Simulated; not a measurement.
# Co2As4, a composed functional: a self-consistent calculation at fixed positions

Program: an electronic-structure code (development build), plane waves with its own PAW datasets. The cell is a known structure type with other elements put in, at an estimated volume. It was generated, and needn't be a real material.

## Input

Lengths are in Å, energies in eV and positions fractional. Keys for the starting density, mixing and convergence are left out.

```yaml
crystal:
  lattice:
    - [5.408881, 0.0, 0.0]
    - [0.0, 6.161733, 0.0]
    - [0.0, 0.0, 2.958098]
  atoms:
    - { symbol: Co, position: [0.0, 0.0, 0.0] }
    - { symbol: Co, position: [0.5, 0.5, 0.5] }
    - { symbol: As, position: [0.17, 0.3666, 0.0] }
    - { symbol: As, position: [0.83, 0.6334, 0.0] }
    - { symbol: As, position: [0.67, 0.1334, 0.5] }
    - { symbol: As, position: [0.33, 0.8666, 0.5] }
kpoints:
  mp_grid: { grid: [4, 3, 6], shift: [0.5, 0.5, 0.5] }
magnetization:
  spin_polarized: false
scf:
  occupations: { method: fermi_dirac }
  lower_state_search: "off"
hamiltonian:
  pseudopotentials: { kind: paw }
  xc: { exchange: rpbe, correlation: pbe }
basis:
  ecutwfc: 420
```

## Result

- Free energy: -29711.2710 eV per cell, -4951.8785 eV per atom (its zero depends on the PAW datasets)
- Energy extrapolated to zero smearing: -29711.2073 eV per cell
- Valence electrons: 94
- k-points at the start of the run: 12
- Spin: not polarised

Electrons near each atom are the smooth valence density's integral over a sphere (radii in Å: Co 1.39, As 1.40). The spheres may overlap, only waves up to 11 Å⁻¹ are summed, and the values aren't ionic charges.

| Atom | Electrons |
|---|---|
| Co 1 | 16.90 |
| Co 2 | 16.90 |
| As 3 | 14.10 |
| As 4 | 14.10 |
| As 5 | 14.10 |
| As 6 | 14.10 |

Long-wave Fourier components of the smooth valence density, as its integral over the cell times exp(-iG·r), in electrons:

| h k l | d, Å | Re | Im |
|---|---|---|---|
| 1 1 0 | 4.065 | 13.5 | 0.00 |
| 1 -1 0 | 4.065 | 13.5 | 0.00 |
| 0 2 0 | 3.081 | 21.3 | 0.00 |
| 2 0 0 | 2.704 | 3.85 | 0.00 |
| 1 2 0 | 2.677 | 32.1 | 0.00 |
| 1 -2 0 | 2.677 | -32.1 | 0.00 |
| 0 1 1 | 2.667 | -1.07 | 0.00 |
| 0 1 -1 | 2.667 | -1.07 | 0.00 |
| 1 0 1 | 2.595 | 40.7 | 0.00 |
| 1 0 -1 | 2.595 | 40.7 | 0.00 |
| 2 1 0 | 2.476 | -21.9 | 0.00 |
| 2 -1 0 | 2.476 | 21.9 | 0.00 |
| 1 1 1 | 2.392 | -22.0 | 0.00 |
| 1 1 -1 | 2.392 | -22.0 | 0.00 |

This state isn't known to be the ground state.
